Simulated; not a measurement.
# B4Ir6Er2, PBE: a self-consistent calculation at fixed positions

Program: an electronic-structure code (development build), plane waves with its own PAW datasets. The cell matches entry 1510668 of the Crystallography Open Database, at 1.016 times its volume per atom.

## Input

Lengths are in Å, energies in eV and positions fractional. Keys for the starting density, mixing and convergence are left out.

```yaml
crystal:
  lattice:
    - [5.43742183, 0.0, 0.0]
    - [0.0, 9.42828237, 0.0]
    - [0.06528123, 0.0, -3.11661077]
  atoms:
    - { symbol: B, position: [0.0, 0.333, 0.0] }
    - { symbol: B, position: [0.5, 0.833, 0.0] }
    - { symbol: B, position: [0.0, 0.667, 0.0] }
    - { symbol: B, position: [0.5, 0.167, 0.0] }
    - { symbol: Ir, position: [0.25, 0.25, 0.5], spin: 1.0 }
    - { symbol: Ir, position: [0.75, 0.75, 0.5], spin: 1.0 }
    - { symbol: Ir, position: [0.25, 0.75, 0.5], spin: 1.0 }
    - { symbol: Ir, position: [0.75, 0.25, 0.5], spin: 1.0 }
    - { symbol: Ir, position: [0.0, 0.5, 0.5], spin: 1.0 }
    - { symbol: Ir, position: [0.5, 0.0, 0.5], spin: 1.0 }
    - { symbol: Er, position: [0.0, 0.0, 0.0], spin: 3.0 }
    - { symbol: Er, position: [0.5, 0.5, 0.0], spin: 3.0 }
kpoints:
  mp_grid: { grid: [4, 2, 6], shift: [0.0, 0.0, 0.0] }
magnetization:
  spin_polarized: true
scf:
  occupations: { method: methfessel_paxton, width: 0.0682 }
hamiltonian:
  pseudopotentials: { kind: paw }
  xc: pbe
basis:
  ecutwfc: 420
```

## Result

- Free energy: -96417.3478 eV per cell, -8034.7790 eV per atom (its zero depends on the PAW datasets)
- Energy extrapolated to zero smearing: -96417.3483 eV per cell
- Valence electrons: 158
- k-points at the start of the run: 28 (the crystal's symmetry wasn't imposed)
- Spin: collinear
- Total spin moment of the cell: about 5.5 μB

Electrons near each atom are the smooth valence density's integral over a sphere (radii in Å: B 1.15, Ir 1.40, Er 1.40). The spheres may overlap, only waves up to 11 Å⁻¹ are summed, and the values aren't ionic charges. The spin moments are the program's own, from other spheres that don't overlap.

| Atom | Electrons | Spin moment, μB |
|---|---|---|
| B 1 | 3.19 | 0.00 |
| B 2 | 3.19 | 0.00 |
| B 3 | 3.19 | 0.00 |
| B 4 | 3.19 | 0.00 |
| Ir 5 | 16.36 | 0.03 |
| Ir 6 | 16.36 | 0.03 |
| Ir 7 | 16.36 | 0.02 |
| Ir 8 | 16.36 | 0.02 |
| Ir 9 | 16.35 | 0.02 |
| Ir 10 | 16.35 | 0.03 |
| Er 11 | 19.99 | 2.68 |
| Er 12 | 19.98 | 2.68 |

Long-wave Fourier components of the smooth valence density, as its integral over the cell times exp(-iG·r), in electrons:

| h k l | d, Å | Re | Im |
|---|---|---|---|
| 0 2 0 | 4.714 | 4.77 | 0.00 |
| 1 1 0 | 4.710 | 4.83 | 0.00 |
| 1 -1 0 | 4.710 | 4.83 | 0.00 |
| 0 0 1 | 3.117 | -26.4 | 0.00 |
| 1 3 0 | 2.721 | 13.2 | 0.00 |
| 1 -3 0 | 2.721 | 13.2 | 0.00 |
| 2 0 0 | 2.718 | 13.2 | 0.00 |
| 1 1 1 | 2.621 | 41.2 | 0.00 |
| 1 -1 1 | 2.621 | 41.2 | 0.00 |
| 0 2 1 | 2.600 | 40.9 | 0.00 |
| 0 2 -1 | 2.600 | 40.9 | 0.00 |
| 1 1 -1 | 2.578 | 40.6 | 0.00 |
| 1 -1 -1 | 2.578 | 40.6 | 0.00 |
| 0 4 0 | 2.357 | 66.7 | 0.00 |

This state isn't known to be the ground state. An open f shell has many self-consistent states, and a run often ends in a higher one.
